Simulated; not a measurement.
# Nd2SO6, PBE: a self-consistent calculation at fixed positions

Program: an electronic-structure code (development build), plane waves with its own PAW datasets. The cell matches entry 1529235 of the Crystallography Open Database, at 0.967 times its volume per atom.

## Input

Lengths are in Å, energies in eV and positions fractional. Keys for the starting density, mixing and convergence are left out.

```yaml
crystal:
  lattice:
    - [-2.03705282, 2.08817791, 6.60027819]
    - [2.03705282, -2.08817791, 6.60027819]
    - [2.03705282, 2.08817791, -6.60027819]
  atoms:
    - { symbol: Nd, position: [0.66854, 0.16854, 0.5] }
    - { symbol: Nd, position: [0.33146, 0.83146, 0.5] }
    - { symbol: S, position: [0.0, 0.5, 0.5] }
    - { symbol: O, position: [0.269, 0.3791, 0.5349] }
    - { symbol: O, position: [0.8442, 0.7341, 0.4651] }
    - { symbol: O, position: [0.731, 0.2659, 0.1101] }
    - { symbol: O, position: [0.1558, 0.6209, 0.8899] }
    - { symbol: O, position: [0.2421, 0.2421, 0.0] }
    - { symbol: O, position: [0.7579, 0.7579, 0.0] }
kpoints:
  mp_grid: { grid: [5, 5, 6], shift: [0.5, 0.0, 0.0] }
magnetization:
  spin_polarized: true
scf:
  occupations: { method: fermi_dirac }
hamiltonian:
  pseudopotentials: { kind: paw }
  xc: pbe
basis:
  ecutwfc: 420
```

## Result

- Free energy: -18973.4358 eV per cell, -2108.1595 eV per atom (its zero depends on the PAW datasets)
- Energy extrapolated to zero smearing: -18973.3934 eV per cell
- Valence electrons: 70
- k-points at the start of the run: 76
- Spin: collinear
- Total spin moment of the cell: about 6.0 μB

Electrons near each atom are the smooth valence density's integral over a sphere (radii in Å: Nd 1.40, S 1.32, O 0.95). The spheres may overlap, only waves up to 11 Å⁻¹ are summed, and the values aren't ionic charges. The spin moments are the program's own, from other spheres that don't overlap.

| Atom | Electrons | Spin moment, μB |
|---|---|---|
| Nd 1 | 11.66 | 2.87 |
| Nd 2 | 11.66 | 2.87 |
| S 3 | 12.74 | 0.00 |
| O 4 | 6.19 | 0.00 |
| O 5 | 6.19 | 0.00 |
| O 6 | 6.19 | 0.00 |
| O 7 | 6.19 | 0.00 |
| O 8 | 5.72 | -0.05 |
| O 9 | 5.72 | -0.05 |

Long-wave Fourier components of the smooth valence density, as its integral over the cell times exp(-iG·r), in electrons:

| h k l | d, Å | Re | Im |
|---|---|---|---|
| 1 1 -1 | 6.600 | -1.49 | 0.00 |
| 0 1 -1 | 3.982 | -0.14 | 0.00 |
| 1 0 0 | 3.982 | -0.14 | 0.00 |
| 0 1 0 | 3.893 | -2.79 | 0.00 |
| 1 0 -1 | 3.893 | -2.79 | 0.00 |
| 2 2 -2 | 3.300 | 8.25 | 0.00 |
| 1 2 -2 | 3.029 | 16.4 | 0.00 |
| 2 1 -1 | 3.029 | 16.4 | 0.00 |
| 1 2 -1 | 2.990 | -20.6 | 0.00 |
| 2 1 -2 | 2.990 | -20.6 | 0.00 |
| 0 0 1 | 2.916 | -7.66 | 0.00 |
| 1 -1 0 | 2.916 | -7.66 | 0.00 |
| 0 2 -1 | 2.667 | -5.61 | -9.66 |
| 1 1 0 | 2.667 | -5.61 | 9.66 |

This state isn't known to be the ground state. An open f shell has many self-consistent states, and a run often ends in a higher one.
